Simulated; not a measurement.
# Pd4Mn12N4, LDA: a self-consistent calculation at fixed positions

Program: an electronic-structure code (development build), plane waves with its own PAW datasets. The cell is a slab in vacuum. It was generated, and needn't be a real material.

## Input

Lengths are in Å, energies in eV and positions fractional. Keys for the starting density, mixing and convergence are left out.

```yaml
crystal:
  lattice:
    - [3.953403, 0.0, 0.0]
    - [0.025494, -4.034525, 0.0]
    - [0.0, 0.0, 30.83024912]
  atoms:
    - { symbol: Pd, position: [0.978246, 0.000968, 0.34540693] }
    - { symbol: Pd, position: [0.015391, 0.928818, 0.47064651] }
    - { symbol: Pd, position: [0.988051, 0.968073, 0.60006618] }
    - { symbol: Pd, position: [0.06585, 0.961204, 0.72429675] }
    - { symbol: Mn, position: [0.517813, 0.042893, 0.27863897] }
    - { symbol: Mn, position: [0.490406, 0.948082, 0.40046839] }
    - { symbol: Mn, position: [0.448738, 0.951201, 0.53423374] }
    - { symbol: Mn, position: [0.489823, 0.935972, 0.66242685] }
    - { symbol: Mn, position: [0.003459, 0.513068, 0.2786412] }
    - { symbol: Mn, position: [0.006972, 0.488429, 0.40648684] }
    - { symbol: Mn, position: [0.036719, 0.48315, 0.53762013] }
    - { symbol: Mn, position: [0.962947, 0.446839, 0.66307503] }
    - { symbol: Mn, position: [0.472015, 0.475766, 0.33736377] }
    - { symbol: Mn, position: [0.498612, 0.470962, 0.47093385] }
    - { symbol: Mn, position: [0.534499, 0.457526, 0.59322879] }
    - { symbol: Mn, position: [0.49241, 0.452331, 0.72262545] }
    - { symbol: "N", position: [0.503318, 0.441012, 0.27570325] }
    - { symbol: "N", position: [0.453296, 0.471938, 0.39878893] }
    - { symbol: "N", position: [0.518158, 0.464466, 0.53032612] }
    - { symbol: "N", position: [0.442754, 0.443679, 0.66335939] }
kpoints:
  mp_grid: { grid: [5, 5, 1], shift: [0.5, 0.5, 0.0] }
magnetization:
  spin_polarized: false
scf:
  occupations: { method: fermi_dirac, width: 0.0374 }
  lower_state_search: "off"
hamiltonian:
  pseudopotentials: { kind: paw }
  xc: lda
efield:
  axis: 3
  dipole_correction: true
  amplitude: -0.108
basis:
  ecutwfc: 420
```

## Result

- Free energy: -74959.5542 eV per cell, -3747.9777 eV per atom (its zero depends on the PAW datasets)
- Energy extrapolated to zero smearing: -74959.4676 eV per cell
- Valence electrons: 272
- k-points at the start of the run: 13
- Spin: not polarised

Electrons near each atom are the smooth valence density's integral over a sphere (radii in Å: Pd 1.40, Mn 1.40, N 1.02). The spheres may overlap, only waves up to 11 Å⁻¹ are summed, and the values aren't ionic charges.

| Atom | Electrons |
|---|---|
| Pd 1 | 17.30 |
| Pd 2 | 17.25 |
| Pd 3 | 17.28 |
| Pd 4 | 17.19 |
| Mn 5 | 15.23 |
| Mn 6 | 14.76 |
| Mn 7 | 14.75 |
| Mn 8 | 14.73 |
| Mn 9 | 14.58 |
| Mn 10 | 14.96 |
| Mn 11 | 14.88 |
| Mn 12 | 14.85 |
| Mn 13 | 15.07 |
| Mn 14 | 14.78 |
| Mn 15 | 14.72 |
| Mn 16 | 14.63 |
| N 17 | 5.21 |
| N 18 | 5.06 |
| N 19 | 5.10 |
| N 20 | 5.04 |

Long-wave Fourier components of the smooth valence density, as its integral over the cell times exp(-iG·r), in electrons:

| h k l | d, Å | Re | Im |
|---|---|---|---|
| 0 0 1 | 30.830 | -169 | 0.78 |
| 0 0 2 | 15.415 | -7.48 | -0.78 |
| 0 0 3 | 10.277 | 60.3 | 0.83 |
| 0 0 4 | 7.708 | 4.70 | -1.90 |
| 0 0 5 | 6.166 | -38.0 | 4.00 |
| 0 0 6 | 5.138 | -3.69 | -6.92 |
| 0 0 7 | 4.404 | 28.6 | 9.13 |
| 0 1 0 | 4.035 | -9.72 | 0.96 |
| 0 1 1 | 4.000 | 3.92 | -0.76 |
| 0 1 -1 | 4.000 | 9.42 | -8.77 |
| 1 0 0 | 3.953 | -8.21 | -10.9 |
| 1 0 1 | 3.921 | 8.20 | 10.2 |
| 1 0 -1 | 3.921 | -0.02 | 3.37 |
| 0 1 2 | 3.903 | -2.49 | 10.3 |

This state isn't known to be the ground state.
